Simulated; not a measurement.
# La2Se4, r2SCAN: a self-consistent calculation at fixed positions

Program: an electronic-structure code (development build), plane waves with its own PAW datasets. The cell is a known structure type with other elements put in, at an estimated volume. It was generated, and needn't be a real material.

## Input

Lengths are in Å, energies in eV and positions fractional. Keys for the starting density, mixing and convergence are left out.

```yaml
crystal:
  lattice:
    - [0.0, 4.202434, 4.202434]
    - [4.202434, 0.0, 4.202434]
    - [4.202434, 4.202434, 0.0]
  atoms:
    - { symbol: La, position: [0.0, 0.0, 0.0] }
    - { symbol: La, position: [0.25, 0.25, 0.25] }
    - { symbol: Se, position: [0.625, 0.625, 0.625] }
    - { symbol: Se, position: [0.125, 0.625, 0.625] }
    - { symbol: Se, position: [0.625, 0.625, 0.125] }
    - { symbol: Se, position: [0.625, 0.125, 0.625] }
kpoints:
  mp_grid: { grid: [4, 4, 4], shift: [0.0, 0.0, 0.0] }
magnetization:
  spin_polarized: false
scf:
  occupations: { method: methfessel_paxton, width: 0.0792 }
  lower_state_search: "off"
hamiltonian:
  pseudopotentials: { kind: paw }
  xc: r2scan
basis:
  ecutwfc: 500
```

## Result

- Free energy: -34445.1556 eV per cell, -5740.8593 eV per atom (its zero depends on the PAW datasets)
- Energy extrapolated to zero smearing: -34445.1536 eV per cell
- Valence electrons: 86
- k-points at the start of the run: 8
- Spin: not polarised

Electrons near each atom are the smooth valence density's integral over a sphere (radii in Å: La 1.40, Se 1.40). The spheres may overlap, only waves up to 11 Å⁻¹ are summed, and the values aren't ionic charges.

| Atom | Electrons |
|---|---|
| La 1 | 8.12 |
| La 2 | 8.12 |
| Se 3 | 14.92 |
| Se 4 | 14.92 |
| Se 5 | 14.92 |
| Se 6 | 14.92 |

Long-wave Fourier components of the smooth valence density, as its integral over the cell times exp(-iG·r), in electrons:

| h k l | d, Å | Re | Im |
|---|---|---|---|
| 0 0 1 | 4.853 | -12.2 | 12.2 |
| 0 1 0 | 4.853 | -12.2 | 12.2 |
| 1 0 0 | 4.853 | -12.2 | 12.2 |
| 1 1 1 | 4.853 | -12.2 | -12.2 |
| 0 1 -1 | 2.972 | 7.61 | 0.00 |
| 1 0 -1 | 2.972 | 7.61 | 0.00 |
| 1 1 2 | 2.972 | 7.61 | 0.00 |
| 1 2 1 | 2.972 | 7.61 | 0.00 |
| 1 -1 0 | 2.972 | 7.61 | 0.00 |
| 2 1 1 | 2.972 | 7.61 | 0.00 |
| 0 1 2 | 2.534 | 16.5 | 16.5 |
| 0 2 1 | 2.534 | 16.5 | 16.5 |
| 1 0 2 | 2.534 | 16.5 | 16.5 |
| 1 1 -1 | 2.534 | 16.5 | -16.5 |

This state isn't known to be the ground state.
